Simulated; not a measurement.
# TmCu5, r2SCAN: a self-consistent calculation at fixed positions

Program: an electronic-structure code (development build), plane waves with its own PAW datasets. The cell matches entry 1524138 of the Crystallography Open Database, at 1.020 times its volume per atom.

## Input

Lengths are in Å, energies in eV and positions fractional. Keys for the starting density, mixing and convergence are left out.

```yaml
crystal:
  lattice:
    - [0.0, 3.36761648, 3.36761648]
    - [3.36761648, 0.0, 3.36761648]
    - [3.36761648, 3.36761648, 0.0]
  atoms:
    - { symbol: Tm, position: [0.0, 0.0, 0.0] }
    - { symbol: Cu, position: [0.625, 0.625, 0.625] }
    - { symbol: Cu, position: [0.125, 0.625, 0.625] }
    - { symbol: Cu, position: [0.625, 0.625, 0.125] }
    - { symbol: Cu, position: [0.625, 0.125, 0.625] }
    - { symbol: Cu, position: [0.25, 0.25, 0.25] }
kpoints:
  mp_grid: { grid: [5, 5, 5], shift: [0.0, 0.0, 0.0] }
magnetization:
  spin_polarized: false
scf:
  occupations: { method: fermi_dirac }
hamiltonian:
  pseudopotentials: { kind: paw }
  xc: r2scan
basis:
  ecutwfc: 500
```

## Result

- Free energy: -46078.6113 eV per cell, -7679.7685 eV per atom (its zero depends on the PAW datasets)
- Energy extrapolated to zero smearing: -46078.4485 eV per cell
- Valence electrons: 118
- k-points at the start of the run: 63 (the crystal's symmetry wasn't imposed)
- Spin: not polarised

Electrons near each atom are the smooth valence density's integral over a sphere (radii in Å: Tm 1.40, Cu 1.40). The spheres may overlap, only waves up to 11 Å⁻¹ are summed, and the values aren't ionic charges.

| Atom | Electrons |
|---|---|
| Tm 1 | 21.24 |
| Cu 2 | 18.98 |
| Cu 3 | 18.98 |
| Cu 4 | 18.98 |
| Cu 5 | 18.98 |
| Cu 6 | 18.65 |

Long-wave Fourier components of the smooth valence density, as its integral over the cell times exp(-iG·r), in electrons:

| h k l | d, Å | Re | Im |
|---|---|---|---|
| 0 0 1 | 3.889 | -4.79 | 6.66 |
| 0 1 0 | 3.889 | -4.79 | 6.66 |
| 1 0 0 | 3.889 | -4.79 | 6.66 |
| 1 1 1 | 3.889 | -4.79 | -6.66 |
| 0 1 1 | 3.368 | 1.46 | 0.00 |
| 1 0 1 | 3.368 | 1.46 | 0.00 |
| 1 1 0 | 3.368 | 1.46 | 0.00 |
| 1 2 1 | 2.381 | 26.4 | 0.00 |
| 2 1 1 | 2.381 | 26.4 | 0.00 |
| 0 1 -1 | 2.381 | 26.4 | 0.00 |
| 1 0 -1 | 2.381 | 26.4 | 0.00 |
| 1 1 2 | 2.381 | 26.4 | 0.00 |
| 1 -1 0 | 2.381 | 26.4 | 0.00 |
| 0 1 2 | 2.031 | 28.0 | 27.7 |

This state isn't known to be the ground state.
